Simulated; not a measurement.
# Au5Ge2Sr2, PBE: a self-consistent calculation at fixed positions

Program: an electronic-structure code (development build), plane waves with its own PAW datasets. The cell is a crystal's, with a point defect. It was generated, and needn't be a real material.

## Input

Lengths are in Å, energies in eV and positions fractional. Keys for the starting density, mixing and convergence are left out.

```yaml
crystal:
  lattice:
    - [6.02503, -0.015805, -0.033339]
    - [-0.015805, 6.164623, 0.037183]
    - [-0.029317, 0.032698, 5.374812]
  atoms:
    - { symbol: Au, position: [0.987092, 0.505109, 0.521571] }
    - { symbol: Au, position: [0.985779, 0.024808, 0.503077] }
    - { symbol: Au, position: [0.515471, 0.008607, 0.503758] }
    - { symbol: Au, position: [0.49252, 0.51109, 0.499391] }
    - { symbol: Au, position: [0.795414, 0.714371, 0.190976] }
    - { symbol: Ge, position: [0.225107, 0.229912, 0.292891] }
    - { symbol: Ge, position: [0.755365, 0.700427, 0.771941] }
    - { symbol: Sr, position: [0.2624, 0.763225, 0.992235] }
    - { symbol: Sr, position: [0.746169, 0.261557, 0.998755] }
kpoints:
  mp_grid: { grid: [3, 3, 4], shift: [0.0, 0.5, 0.0] }
magnetization:
  spin_polarized: false
scf:
  occupations: { method: fermi_dirac }
  lower_state_search: "off"
hamiltonian:
  pseudopotentials: { kind: paw }
  xc: pbe
basis:
  ecutwfc: 420
```

## Result

- Free energy: -81427.4964 eV per cell, -9047.4996 eV per atom (its zero depends on the PAW datasets)
- Energy extrapolated to zero smearing: -81427.4623 eV per cell
- Valence electrons: 143
- k-points at the start of the run: 19
- Spin: not polarised

Electrons near each atom are the smooth valence density's integral over a sphere (radii in Å: Au 1.40, Ge 1.40, Sr 1.40). The spheres may overlap, only waves up to 11 Å⁻¹ are summed, and the values aren't ionic charges.

| Atom | Electrons |
|---|---|
| Au 1 | 18.14 |
| Au 2 | 18.02 |
| Au 3 | 17.89 |
| Au 4 | 17.97 |
| Au 5 | 18.21 |
| Ge 6 | 13.42 |
| Ge 7 | 13.62 |
| Sr 8 | 8.04 |
| Sr 9 | 8.07 |

Long-wave Fourier components of the smooth valence density, as its integral over the cell times exp(-iG·r), in electrons:

| h k l | d, Å | Re | Im |
|---|---|---|---|
| 0 1 0 | 6.164 | -6.11 | 14.0 |
| 1 0 0 | 6.025 | 6.26 | 19.8 |
| 0 0 1 | 5.374 | -45.4 | -11.5 |
| 1 -1 0 | 4.320 | 21.8 | -7.15 |
| 1 1 0 | 4.298 | -23.8 | -6.62 |
| 0 1 1 | 4.075 | -10.4 | 8.06 |
| 1 0 -1 | 4.032 | 9.46 | 9.58 |
| 0 1 -1 | 4.027 | 6.44 | 14.1 |
| 1 0 1 | 3.989 | -8.13 | 3.23 |
| 1 -1 -1 | 3.394 | -5.40 | 5.81 |
| 1 1 1 | 3.357 | 7.42 | 9.45 |
| 1 1 -1 | 3.355 | 5.68 | -10.6 |
| 1 -1 1 | 3.340 | -9.24 | -19.9 |
| 0 2 0 | 3.082 | 9.44 | -19.4 |

This state isn't known to be the ground state.
